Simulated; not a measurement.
# YbS2Rb, a composed functional: a self-consistent calculation at fixed positions

Program: an electronic-structure code (development build), plane waves with its own PAW datasets. The cell is a known structure type with other elements put in, at an estimated volume. It was generated, and needn't be a real material.

## Input

Lengths are in Å, energies in eV and positions fractional. Keys for the starting density, mixing and convergence are left out.

```yaml
crystal:
  lattice:
    - [1.99649486, 3.45802574, 0.0]
    - [-1.99649486, 3.45802574, 0.0]
    - [0.0, -2.30535082, 7.53165637]
  atoms:
    - { symbol: Yb, position: [0.5, 0.5, 0.5], spin: 1.0 }
    - { symbol: S, position: [0.2309, 0.2309, 0.6927] }
    - { symbol: S, position: [0.7691, 0.7691, 0.3073] }
    - { symbol: Rb, position: [0.0, 0.0, 0.0] }
kpoints:
  mp_grid: { grid: [5, 5, 3], shift: [0, 0, 0] }
magnetization:
  spin_polarized: true
scf:
  occupations: { method: fermi_dirac }
hamiltonian:
  pseudopotentials: { kind: paw }
  xc:
    exchange: pbe
    correlation: pbe
    exx: [{ coeff: 0.293, omega: 0.439 }, { coeff: 0.04 }]
basis:
  ecutwfc: 420
```

## Result

- Free energy: -18876.0744 eV per cell, -4719.0186 eV per atom (its zero depends on the PAW datasets)
- Energy extrapolated to zero smearing: -18876.0744 eV per cell
- Valence electrons: 45
- k-points at the start of the run: 24
- Spin: collinear
- Total spin moment of the cell: about 1.0 μB

Electrons near each atom are the smooth valence density's integral over a sphere (radii in Å: Yb 1.40, S 1.32, Rb 1.40). The spheres may overlap, only waves up to 11 Å⁻¹ are summed, and the values aren't ionic charges. The spin moments are the program's own, from other spheres that don't overlap.

| Atom | Electrons | Spin moment, μB |
|---|---|---|
| Yb 1 | 21.80 | 0.98 |
| S 2 | 5.44 | 0.00 |
| S 3 | 5.44 | 0.00 |
| Rb 4 | 7.50 | 0.00 |

Long-wave Fourier components of the smooth valence density, as the integral over the cell of the density times exp(-iG·r), in electrons:

| h k l | d, Å | Re | Im |
|---|---|---|---|
| 0 0 1 | 7.532 | -18.2 | 0.00 |
| 0 0 2 | 3.766 | 17.9 | 0.00 |
| 1 1 -1 | 3.418 | -11.7 | 0.00 |
| 0 1 0 | 3.418 | -11.7 | 0.00 |
| 1 0 0 | 3.418 | -11.7 | 0.00 |
| 1 1 0 | 3.307 | 15.7 | 0.00 |
| 0 1 -1 | 3.307 | 15.7 | 0.00 |
| 1 0 -1 | 3.307 | 15.7 | 0.00 |
| 1 1 -2 | 2.949 | 24.8 | 0.00 |
| 0 1 1 | 2.949 | 24.8 | 0.00 |
| 1 0 1 | 2.949 | 24.8 | 0.00 |
| 0 1 -2 | 2.746 | -9.10 | 0.00 |
| 1 0 -2 | 2.746 | -9.10 | 0.00 |
| 1 1 1 | 2.746 | -9.10 | 0.00 |

This state isn't known to be the ground state.
